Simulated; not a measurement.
# Er2N2, PBE +U: a self-consistent calculation at fixed positions

Program: an electronic-structure code (development build), plane waves with its own PAW datasets. The cell is a known structure type with other elements put in, at an estimated volume. It was generated, and needn't be a real material.

## Input

Lengths are in Å, energies in eV and positions fractional. Keys for the starting density, mixing and convergence are left out.

```yaml
crystal:
  lattice:
    - [4.76949154, 2.38474577, 2.38474577]
    - [2.38474577, 4.76949154, 2.38474577]
    - [2.38474577, 2.38474577, 4.76949154]
  atoms:
    - { symbol: Er, position: [0.0, 0.0, 0.0], spin: 3.0 }
    - { symbol: Er, position: [0.5, 0.5, 0.5], spin: -3.0 }
    - { symbol: "N", position: [0.25, 0.25, 0.25] }
    - { symbol: "N", position: [0.75, 0.75, 0.75] }
kpoints:
  mp_grid: { grid: [6, 6, 6], shift: [0.5, 0.5, 0.5] }
magnetization:
  spin_polarized: true
scf:
  occupations: { method: fermi_dirac }
hamiltonian:
  pseudopotentials: { kind: paw }
  xc: pbe
  hubbard:
    projectors: all-electron-ortho-atomic
    sites: [{ species: Er, l: f, u_eff: 3.91 }]
basis:
  ecutwfc: 420
```

## Result

- Free energy: -24947.7109 eV per cell, -6236.9277 eV per atom (its zero depends on the PAW datasets)
- Energy extrapolated to zero smearing: -24947.7080 eV per cell
- Valence electrons: 54
- k-points at the start of the run: 28
- Spin: collinear
- Total spin moment of the cell: about 0.0 μB

Electrons near each atom are the smooth valence density's integral over a sphere (radii in Å: Er 1.40, N 1.02). The spheres may overlap, only waves up to 11 Å⁻¹ are summed, and the values aren't ionic charges. The spin moments are the program's own, from other spheres that don't overlap.

| Atom | Electrons | Spin moment, μB |
|---|---|---|
| Er 1 | 20.12 | 2.96 |
| Er 2 | 20.12 | -2.96 |
| N 3 | 4.90 | 0.00 |
| N 4 | 4.90 | 0.00 |

Long-wave Fourier components of the smooth valence density, as its integral over the cell times exp(-iG·r), in electrons:

| h k l | d, Å | Re | Im |
|---|---|---|---|
| 0 1 1 | 2.754 | 20.6 | 0.00 |
| 1 0 1 | 2.754 | 20.6 | 0.00 |
| 1 1 0 | 2.754 | 20.6 | 0.00 |
| 2 2 2 | 2.754 | 20.6 | 0.00 |
| 1 1 2 | 2.385 | 29.7 | 0.00 |
| 1 2 1 | 2.385 | 29.7 | 0.00 |
| 2 1 1 | 2.385 | 29.7 | 0.00 |
| 3 3 2 | 1.686 | 18.8 | 0.00 |
| 0 1 -1 | 1.686 | 18.8 | 0.00 |
| 1 0 -1 | 1.686 | 18.8 | 0.00 |
| 1 -1 0 | 1.686 | 18.8 | 0.00 |
| 2 3 3 | 1.686 | 18.8 | 0.00 |
| 3 2 3 | 1.686 | 18.8 | 0.00 |
| 3 3 4 | 1.438 | 10.4 | 0.00 |

This state isn't known to be the ground state. An open f shell has many self-consistent states, and a run often ends in a higher one.
